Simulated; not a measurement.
# ReCaSr2O6, r2SCAN +U: a self-consistent calculation at fixed positions

Program: an electronic-structure code (development build), plane waves with its own PAW datasets. The cell is a known structure type with other elements put in, at an estimated volume. It was generated, and needn't be a real material.

## Input

Lengths are in Å, energies in eV and positions fractional. Keys for the starting density, mixing and convergence are left out.

```yaml
crystal:
  lattice:
    - [0.0, 4.18576655, 4.18576655]
    - [4.18576655, 0.0, 4.18576655]
    - [4.18576655, 4.18576655, 0.0]
  atoms:
    - { symbol: Re, position: [0.0, 0.0, 0.0], spin: 1.0 }
    - { symbol: Ca, position: [0.5, 0.5, 0.5] }
    - { symbol: Sr, position: [0.25, 0.25, 0.25] }
    - { symbol: Sr, position: [0.75, 0.75, 0.75] }
    - { symbol: O, position: [0.772351548, 0.227648452, 0.227648452] }
    - { symbol: O, position: [0.227648452, 0.772351548, 0.772351548] }
    - { symbol: O, position: [0.227648452, 0.772351548, 0.227648452] }
    - { symbol: O, position: [0.772351548, 0.227648452, 0.772351548] }
    - { symbol: O, position: [0.227648452, 0.227648452, 0.772351548] }
    - { symbol: O, position: [0.772351548, 0.772351548, 0.227648452] }
kpoints:
  mp_grid: { grid: [4, 4, 4], shift: [0.0, 0.0, 0.0] }
magnetization:
  spin_polarized: true
scf:
  occupations: { method: fermi_dirac }
hamiltonian:
  pseudopotentials: { kind: paw }
  xc: r2scan
  hubbard:
    projectors: all-electron-ortho-atomic
    sites: [{ species: Re, l: d, u_eff: 3.19 }]
basis:
  ecutwfc: 500
```

## Result

- Free energy: -23231.8995 eV per cell, -2323.1899 eV per atom (its zero depends on the PAW datasets)
- Energy extrapolated to zero smearing: -23231.8948 eV per cell
- Valence electrons: 81
- k-points at the start of the run: 36 (the crystal's symmetry wasn't imposed)
- Spin: collinear
- Total spin moment of the cell: about 1.0 μB

Electrons near each atom are the smooth valence density's integral over a sphere (radii in Å: Re 1.40, Ca 1.40, Sr 1.40, O 0.95). The spheres may overlap, only waves up to 11 Å⁻¹ are summed, and the values aren't ionic charges. The spin moments are the program's own, from other spheres that don't overlap.

| Atom | Electrons | Spin moment, μB |
|---|---|---|
| Re 1 | 14.75 | 0.48 |
| Ca 2 | 8.77 | 0.01 |
| Sr 3 | 7.91 | 0.01 |
| Sr 4 | 7.91 | 0.01 |
| O 5 | 5.76 | 0.01 |
| O 6 | 5.76 | 0.01 |
| O 7 | 5.76 | 0.01 |
| O 8 | 5.76 | 0.01 |
| O 9 | 5.76 | 0.01 |
| O 10 | 5.76 | 0.01 |

Eigenvalues of the Hubbard occupation matrices (spin up; spin down):

- Re 1 5d: 0.42 0.42 0.45 0.45 0.95; 0.31 0.36 0.36 0.42 0.42

Long-wave Fourier components of the smooth valence density, as its integral over the cell times exp(-iG·r), in electrons:

| h k l | d, Å | Re | Im |
|---|---|---|---|
| 0 0 1 | 4.833 | 8.22 | 0.00 |
| 0 1 0 | 4.833 | 8.24 | 0.00 |
| 1 0 0 | 4.833 | 8.24 | 0.00 |
| 1 1 1 | 4.833 | 8.24 | 0.00 |
| 0 1 1 | 4.186 | 16.0 | 0.00 |
| 1 0 1 | 4.186 | 16.0 | 0.00 |
| 1 1 0 | 4.186 | 16.0 | 0.00 |
| 0 1 -1 | 2.960 | 14.1 | 0.00 |
| 1 0 -1 | 2.960 | 14.1 | 0.00 |
| 1 1 2 | 2.960 | 14.1 | 0.00 |
| 1 2 1 | 2.960 | 14.2 | 0.00 |
| 1 -1 0 | 2.960 | 14.2 | 0.00 |
| 2 1 1 | 2.960 | 14.2 | 0.00 |
| 0 1 2 | 2.524 | 0.59 | 0.00 |

This state isn't known to be the ground state.
